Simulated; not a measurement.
# LiOF6, a composed functional: a self-consistent calculation at fixed positions

Program: an electronic-structure code (development build), plane waves with its own PAW datasets. The cell is a known structure type with other elements put in, at an estimated volume. It was generated, and needn't be a real material.

## Input

Lengths are in Å, energies in eV and positions fractional. Keys for the starting density, mixing and convergence are left out.

```yaml
crystal:
  lattice:
    - [2.444449, 4.23391, 0.0]
    - [-2.444449, 4.23391, 0.0]
    - [-2.444449, 1.4113, 4.387131]
  atoms:
    - { symbol: Li, position: [0.5, 0.0, 0.5] }
    - { symbol: O, position: [0.0, 0.0, 0.0] }
    - { symbol: F, position: [0.238, 0.1248, 0.7609] }
    - { symbol: F, position: [0.6372, 0.4771, 0.7609] }
    - { symbol: F, position: [0.8857, 0.8763, 0.7609] }
    - { symbol: F, position: [0.762, 0.8752, 0.2391] }
    - { symbol: F, position: [0.3628, 0.5229, 0.2391] }
    - { symbol: F, position: [0.1143, 0.1237, 0.2391] }
kpoints:
  mp_grid: { grid: [3, 3, 3], shift: [0, 0, 0] }
magnetization:
  spin_polarized: false
scf:
  occupations: { method: fermi_dirac }
hamiltonian:
  pseudopotentials: { kind: paw }
  xc: { preset: r2scan0, exx: 0.284 }
basis:
  ecutwfc: 500
```

## Result

The hybrid ran on the mesh above. Its free energy and density were then corrected to a 5×5×4 mesh, by adding the change that an r2SCAN run showed between the two meshes.

- Free energy: -5605.9163 eV per cell, -700.7395 eV per atom (its zero depends on the PAW datasets)
- Valence electrons: 51
- k-points at the start of the run: 6
- Spin: not polarised

Electrons near each atom are the smooth valence density's integral over a sphere (radii in Å: Li 1.40, O 0.95, F 0.96). The spheres may overlap, only waves up to 11 Å⁻¹ are summed, and the values aren't ionic charges.

| Atom | Electrons |
|---|---|
| Li 1 | 3.65 |
| O 2 | 4.96 |
| F 3 | 6.49 |
| F 4 | 6.49 |
| F 5 | 6.49 |
| F 6 | 6.49 |
| F 7 | 6.49 |
| F 8 | 6.49 |

Long-wave Fourier components of the smooth valence density, as its integral over the cell times exp(-iG·r), in electrons:

| h k l | d, Å | Re | Im |
|---|---|---|---|
| 0 0 1 | 4.387 | 5.16 | 0.00 |
| 0 1 1 | 4.030 | 4.61 | 0.00 |
| 1 0 0 | 4.030 | 4.61 | 0.00 |
| 1 1 0 | 4.030 | 4.61 | 0.00 |
| 1 0 -1 | 3.561 | 11.1 | 0.00 |
| 0 1 0 | 3.561 | 11.1 | 0.00 |
| 1 1 1 | 3.561 | 11.1 | 0.00 |
| 0 1 2 | 2.598 | 1.02 | 0.00 |
| 1 0 1 | 2.598 | 1.02 | 0.00 |
| 1 1 -1 | 2.598 | 1.02 | 0.00 |
| 1 -1 -1 | 2.444 | -8.14 | 0.00 |
| 1 2 1 | 2.444 | -8.14 | 0.00 |
| 2 1 0 | 2.444 | -8.14 | 0.00 |
| 1 0 -2 | 2.236 | 0.33 | 0.00 |

This state isn't known to be the ground state.
